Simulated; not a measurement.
# V2Cd2Cu2F8Nb, PBE: a self-consistent calculation at fixed positions

Program: an electronic-structure code (development build), plane waves with its own PAW datasets. The cell is a crystal's, with a point defect. It was generated, and needn't be a real material.

## Input

Lengths are in Å, energies in eV and positions fractional. Keys for the starting density, mixing and convergence are left out.

```yaml
crystal:
  lattice:
    - [3.278576, 5.019837, -0.001365]
    - [3.279025, -5.02013, 0.000127]
    - [0.001388, 0.001092, -7.349267]
  atoms:
    - { symbol: V, position: [0.365124, 0.635879, 0.240773] }
    - { symbol: V, position: [0.643001, 0.345881, 0.752616] }
    - { symbol: Cd, position: [0.000779, 0.007442, 0.498233] }
    - { symbol: Cd, position: [0.997976, 0.993275, 0.000922] }
    - { symbol: Cu, position: [0.682223, 0.319841, 0.255466] }
    - { symbol: Cu, position: [0.317903, 0.681165, 0.749458] }
    - { symbol: F, position: [0.725841, 0.767806, 0.251759] }
    - { symbol: F, position: [0.292831, 0.241702, 0.74284] }
    - { symbol: F, position: [0.765532, 0.718309, 0.749043] }
    - { symbol: F, position: [0.2339, 0.284729, 0.249175] }
    - { symbol: F, position: [0.251413, 0.748578, 0.454763] }
    - { symbol: F, position: [0.735046, 0.251673, 0.95953] }
    - { symbol: F, position: [0.755072, 0.255628, 0.545277] }
    - { symbol: F, position: [0.249564, 0.743422, 0.037734] }
    - { symbol: Nb, position: [0.96141, 0.560059, 0.50471] }
kpoints:
  mp_grid: { grid: [4, 4, 3], shift: [0.0, 0.0, 0.0] }
magnetization:
  spin_polarized: false
scf:
  occupations: { method: fermi_dirac }
  lower_state_search: "off"
hamiltonian:
  pseudopotentials: { kind: paw }
  xc: pbe
basis:
  ecutwfc: 420
```

## Result

- Free energy: -46593.4812 eV per cell, -3106.2321 eV per atom (its zero depends on the PAW datasets)
- Energy extrapolated to zero smearing: -46593.2254 eV per cell
- Valence electrons: 173
- k-points at the start of the run: 26
- Spin: not polarised

Electrons near each atom are the smooth valence density's integral over a sphere (radii in Å: V 1.40, Cd 1.40, Cu 1.40, F 0.96, Nb 1.40). The spheres may overlap, only waves up to 11 Å⁻¹ are summed, and the values aren't ionic charges.

| Atom | Electrons |
|---|---|
| V 1 | 12.64 |
| V 2 | 13.10 |
| Cd 3 | 18.75 |
| Cd 4 | 18.52 |
| Cu 5 | 18.26 |
| Cu 6 | 18.16 |
| F 7 | 6.68 |
| F 8 | 6.68 |
| F 9 | 6.66 |
| F 10 | 6.68 |
| F 11 | 6.97 |
| F 12 | 6.72 |
| F 13 | 6.93 |
| F 14 | 6.69 |
| Nb 15 | 12.87 |

Long-wave Fourier components of the smooth valence density, as its integral over the cell times exp(-iG·r), in electrons:

| h k l | d, Å | Re | Im |
|---|---|---|---|
| 0 0 1 | 7.349 | -11.4 | 0.18 |
| 0 1 0 | 5.490 | -5.31 | 3.03 |
| 1 0 0 | 5.490 | 14.9 | 3.15 |
| 1 -1 0 | 5.020 | -1.84 | -5.90 |
| 1 0 1 | 4.399 | -1.90 | -3.12 |
| 0 1 1 | 4.399 | 0.94 | -0.86 |
| 0 1 -1 | 4.398 | 16.0 | -1.28 |
| 1 0 -1 | 4.397 | -17.8 | -2.23 |
| 1 -1 1 | 4.146 | 9.18 | 2.19 |
| 1 -1 -1 | 4.145 | 4.67 | 6.88 |
| 0 0 2 | 3.675 | -15.4 | -0.48 |
| 1 1 0 | 3.279 | 68.5 | 2.92 |
| 1 0 2 | 3.054 | 55.8 | 0.78 |
| 0 1 2 | 3.054 | 45.6 | 4.03 |

This state isn't known to be the ground state.
